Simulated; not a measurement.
# Be2H2Cl4, BLYP: a self-consistent calculation at fixed positions

Program: an electronic-structure code (development build), plane waves with its own PAW datasets. The cell is a known structure type with other elements put in, at an estimated volume. It was generated, and needn't be a real material.

## Input

Lengths are in Å, energies in eV and positions fractional. Keys for the starting density, mixing and convergence are left out.

```yaml
crystal:
  lattice:
    - [-2.835307, 2.835307, 3.405369]
    - [2.835307, -2.835307, 3.405369]
    - [2.835307, 2.835307, -3.405369]
  atoms:
    - { symbol: Be, position: [0.0, 0.0, 0.0] }
    - { symbol: Be, position: [0.5, 0.5, 0.0] }
    - { symbol: H, position: [0.5, 0.0, 0.5] }
    - { symbol: H, position: [0.0, 0.5, 0.5] }
    - { symbol: Cl, position: [0.6408, 0.1408, 0.7816] }
    - { symbol: Cl, position: [0.1408, 0.3592, 0.5] }
    - { symbol: Cl, position: [0.3592, 0.8592, 0.2184] }
    - { symbol: Cl, position: [0.8592, 0.6408, 0.5] }
kpoints:
  mp_grid: { grid: [4, 4, 5], shift: [0.0, 0.0, 0.0] }
magnetization:
  spin_polarized: false
scf:
  occupations: { method: fermi_dirac }
  lower_state_search: "off"
hamiltonian:
  pseudopotentials: { kind: paw }
  xc: blyp
basis:
  ecutwfc: 420
```

## Result

- Free energy: -4542.7557 eV per cell, -567.8445 eV per atom (its zero depends on the PAW datasets)
- Energy extrapolated to zero smearing: -4542.6778 eV per cell
- Valence electrons: 34
- k-points at the start of the run: 27
- Spin: not polarised

Electrons near each atom are the smooth valence density's integral over a sphere (radii in Å: Be 1.31, H 0.66, Cl 1.28). The spheres may overlap, only waves up to 11 Å⁻¹ are summed, and the values aren't ionic charges.

| Atom | Electrons |
|---|---|
| Be 1 | 1.89 |
| Be 2 | 1.89 |
| H 3 | 1.52 |
| H 4 | 1.52 |
| Cl 5 | 6.82 |
| Cl 6 | 6.82 |
| Cl 7 | 6.82 |
| Cl 8 | 6.82 |

Long-wave Fourier components of the smooth valence density, as its integral over the cell times exp(-iG·r), in electrons:

| h k l | d, Å | Re | Im |
|---|---|---|---|
| 0 0 1 | 4.010 | -7.10 | 0.00 |
| 1 -1 0 | 4.010 | -7.10 | 0.00 |
| 1 1 -1 | 3.405 | 18.7 | 0.00 |
| 1 -1 1 | 2.835 | -0.50 | 0.00 |
| 1 -1 -1 | 2.835 | -0.50 | 0.00 |
| 0 2 -1 | 2.596 | -5.14 | 0.00 |
| 1 1 0 | 2.596 | -5.14 | 0.00 |
| 2 0 -1 | 2.596 | -5.14 | 0.00 |
| 1 1 -2 | 2.596 | -5.14 | 0.00 |
| 1 -2 0 | 2.377 | -7.23 | 0.00 |
| 1 -2 1 | 2.377 | 7.23 | 0.00 |
| 2 -1 0 | 2.377 | 7.23 | 0.00 |
| 0 1 1 | 2.377 | 7.23 | 0.00 |
| 0 1 -2 | 2.377 | -7.23 | 0.00 |

This state isn't known to be the ground state.
